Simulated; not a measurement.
# VSe3K, PBE: a self-consistent calculation at fixed positions

Program: an electronic-structure code (development build), plane waves with its own PAW datasets. The cell is a known structure type with other elements put in, at an estimated volume. It was generated, and needn't be a real material.

## Input

Lengths are in Å, energies in eV and positions fractional. Keys for the starting density, mixing and convergence are left out.

```yaml
crystal:
  lattice:
    - [4.776289, 0.0, 0.0]
    - [0.0, 4.776289, 0.0]
    - [0.0, 0.0, 4.776289]
  atoms:
    - { symbol: V, position: [0.5, 0.5, 0.5] }
    - { symbol: Se, position: [0.5, 0.5, 0.0] }
    - { symbol: Se, position: [0.0, 0.5, 0.5] }
    - { symbol: Se, position: [0.5, 0.0, 0.5] }
    - { symbol: K, position: [0.0, 0.0, 0.0] }
kpoints:
  mp_grid: { grid: [4, 4, 4], shift: [0.0, 0.0, 0.0] }
magnetization:
  spin_polarized: false
scf:
  occupations: { method: fermi_dirac }
  lower_state_search: "off"
hamiltonian:
  pseudopotentials: { kind: paw }
  xc: pbe
basis:
  ecutwfc: 420
```

## Result

- Free energy: -20860.2009 eV per cell, -4172.0402 eV per atom (its zero depends on the PAW datasets)
- Energy extrapolated to zero smearing: -20860.1682 eV per cell
- Valence electrons: 70
- k-points at the start of the run: 10
- Spin: not polarised

Electrons near each atom are the smooth valence density's integral over a sphere (radii in Å: V 1.40, Se 1.40, K 1.40). The spheres may overlap, only waves up to 11 Å⁻¹ are summed, and the values aren't ionic charges.

| Atom | Electrons |
|---|---|
| V 1 | 12.60 |
| Se 2 | 15.11 |
| Se 3 | 15.11 |
| Se 4 | 15.11 |
| K 5 | 7.85 |

Long-wave Fourier components of the smooth valence density, as its integral over the cell times exp(-iG·r), in electrons:

| h k l | d, Å | Re | Im |
|---|---|---|---|
| 0 0 1 | 4.776 | -17.3 | 0.00 |
| 0 1 0 | 4.776 | -17.3 | 0.00 |
| 1 0 0 | 4.776 | -17.3 | 0.00 |
| 0 1 1 | 3.377 | 2.79 | 0.00 |
| 0 1 -1 | 3.377 | 2.79 | 0.00 |
| 1 0 1 | 3.377 | 2.79 | 0.00 |
| 1 0 -1 | 3.377 | 2.79 | 0.00 |
| 1 1 0 | 3.377 | 2.79 | 0.00 |
| 1 -1 0 | 3.377 | 2.79 | 0.00 |
| 1 1 1 | 2.758 | 27.7 | 0.00 |
| 1 1 -1 | 2.758 | 27.7 | 0.00 |
| 1 -1 1 | 2.758 | 27.7 | 0.00 |
| 1 -1 -1 | 2.758 | 27.7 | 0.00 |
| 0 0 2 | 2.388 | 38.2 | 0.00 |

This state isn't known to be the ground state.
